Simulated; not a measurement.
# AgO2, PBE: a self-consistent calculation at fixed positions

Program: an electronic-structure code (development build), plane waves with its own PAW datasets. The cell is a known structure type with other elements put in, then strained and with its atoms displaced. It was generated, and needn't be a real material.

## Input

Lengths are in Å, energies in eV and positions fractional. Keys for the starting density, mixing and convergence are left out.

```yaml
crystal:
  lattice:
    - [-0.013788, 2.54186, 2.578384]
    - [2.459704, 0.006425, 2.558171]
    - [2.452188, 2.514132, 0.01394]
  atoms:
    - { symbol: Ag, position: [0.989346, 0.017455, 0.983898] }
    - { symbol: O, position: [0.247945, 0.258725, 0.217822] }
    - { symbol: O, position: [0.740986, 0.735359, 0.743667] }
kpoints:
  mp_grid: { grid: [6, 6, 6], shift: [0.0, 0.5, 0.5] }
magnetization:
  spin_polarized: false
scf:
  occupations: { method: fermi_dirac }
  lower_state_search: "off"
hamiltonian:
  pseudopotentials: { kind: paw }
  xc: pbe
basis:
  ecutwfc: 420
```

## Result

- Free energy: -8718.7558 eV per cell, -2906.2519 eV per atom (its zero depends on the PAW datasets)
- Energy extrapolated to zero smearing: -8718.6917 eV per cell
- Valence electrons: 31
- k-points at the start of the run: 108
- Spin: not polarised

Electrons near each atom are the smooth valence density's integral over a sphere (radii in Å: Ag 1.40, O 0.95). The spheres may overlap, only waves up to 11 Å⁻¹ are summed, and the values aren't ionic charges.

| Atom | Electrons |
|---|---|
| Ag 1 | 18.26 |
| O 2 | 5.49 |
| O 3 | 5.50 |

Long-wave Fourier components of the smooth valence density, as its integral over the cell times exp(-iG·r), in electrons:

| h k l | d, Å | Re | Im |
|---|---|---|---|
| 1 0 0 | 2.928 | 12.0 | 0.81 |
| 1 1 1 | 2.906 | 12.3 | 0.75 |
| 0 1 0 | 2.898 | 11.5 | -1.32 |
| 0 0 1 | 2.886 | 12.7 | 1.31 |
| 1 1 0 | 2.561 | 3.24 | -0.89 |
| 1 0 1 | 2.525 | 3.12 | 0.62 |
| 0 1 1 | 2.463 | 3.15 | -1.14 |
| 2 1 1 | 1.810 | 12.1 | 1.95 |
| 0 1 -1 | 1.786 | 11.8 | -1.98 |
| 1 0 -1 | 1.777 | 11.8 | -0.66 |
| 1 2 1 | 1.773 | 11.8 | 0.57 |
| 1 -1 0 | 1.770 | 11.8 | 1.31 |
| 1 1 2 | 1.755 | 11.3 | 2.48 |
| 2 1 0 | 1.545 | 5.79 | 0.18 |

This state isn't known to be the ground state.
